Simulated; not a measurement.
# SrZrO3, BLYP: a self-consistent calculation at fixed positions

Program: an electronic-structure code (development build), plane waves with its own PAW datasets. The cell matches entry 1010901 of the Crystallography Open Database, at 1.022 times its volume per atom.

## Input

Lengths are in Å, energies in eV and positions fractional. Keys for the starting density, mixing and convergence are left out.

```yaml
crystal:
  lattice:
    - [4.123205, 0.0, 0.0]
    - [0.0, 4.123205, 0.0]
    - [0.0, 0.0, 4.123205]
  atoms:
    - { symbol: Sr, position: [0.0, 0.0, 0.0] }
    - { symbol: Zr, position: [0.5, 0.5, 0.5] }
    - { symbol: O, position: [0.0, 0.0, 0.5] }
    - { symbol: O, position: [0.5, 0.0, 0.0] }
    - { symbol: O, position: [0.0, 0.5, 0.0] }
kpoints:
  mp_grid: { grid: [5, 5, 5], shift: [0.0, 0.0, 0.0] }
magnetization:
  spin_polarized: false
scf:
  occupations: { method: fermi_dirac }
  lower_state_search: "off"
hamiltonian:
  pseudopotentials: { kind: paw }
  xc: blyp
basis:
  ecutwfc: 420
```

## Result

- Free energy: -9457.1195 eV per cell, -1891.4239 eV per atom (its zero depends on the PAW datasets)
- Energy extrapolated to zero smearing: -9457.0316 eV per cell
- Valence electrons: 40
- k-points at the start of the run: 10
- Spin: not polarised

Electrons near each atom are the smooth valence density's integral over a sphere (radii in Å: Sr 1.40, Zr 1.40, O 0.95). The spheres may overlap, only waves up to 11 Å⁻¹ are summed, and the values aren't ionic charges.

| Atom | Electrons |
|---|---|
| Sr 1 | 9.32 |
| Zr 2 | 9.43 |
| O 3 | 5.64 |
| O 4 | 5.64 |
| O 5 | 5.64 |

Long-wave Fourier components of the smooth valence density, as its integral over the cell times exp(-iG·r), in electrons:

| h k l | d, Å | Re | Im |
|---|---|---|---|
| 0 0 1 | 4.123 | 4.14 | 0.00 |
| 0 1 0 | 4.123 | 4.14 | 0.00 |
| 1 0 0 | 4.123 | 4.14 | 0.00 |
| 0 1 1 | 2.916 | 5.79 | 0.00 |
| 0 1 -1 | 2.916 | 5.79 | 0.00 |
| 1 0 1 | 2.916 | 5.79 | 0.00 |
| 1 0 -1 | 2.916 | 5.79 | 0.00 |
| 1 1 0 | 2.916 | 5.79 | 0.00 |
| 1 -1 0 | 2.916 | 5.79 | 0.00 |
| 1 1 1 | 2.381 | -12.1 | 0.00 |
| 1 1 -1 | 2.381 | -12.1 | 0.00 |
| 1 -1 1 | 2.381 | -12.1 | 0.00 |
| 1 -1 -1 | 2.381 | -12.1 | 0.00 |
| 0 0 2 | 2.062 | 15.4 | 0.00 |

This state isn't known to be the ground state.
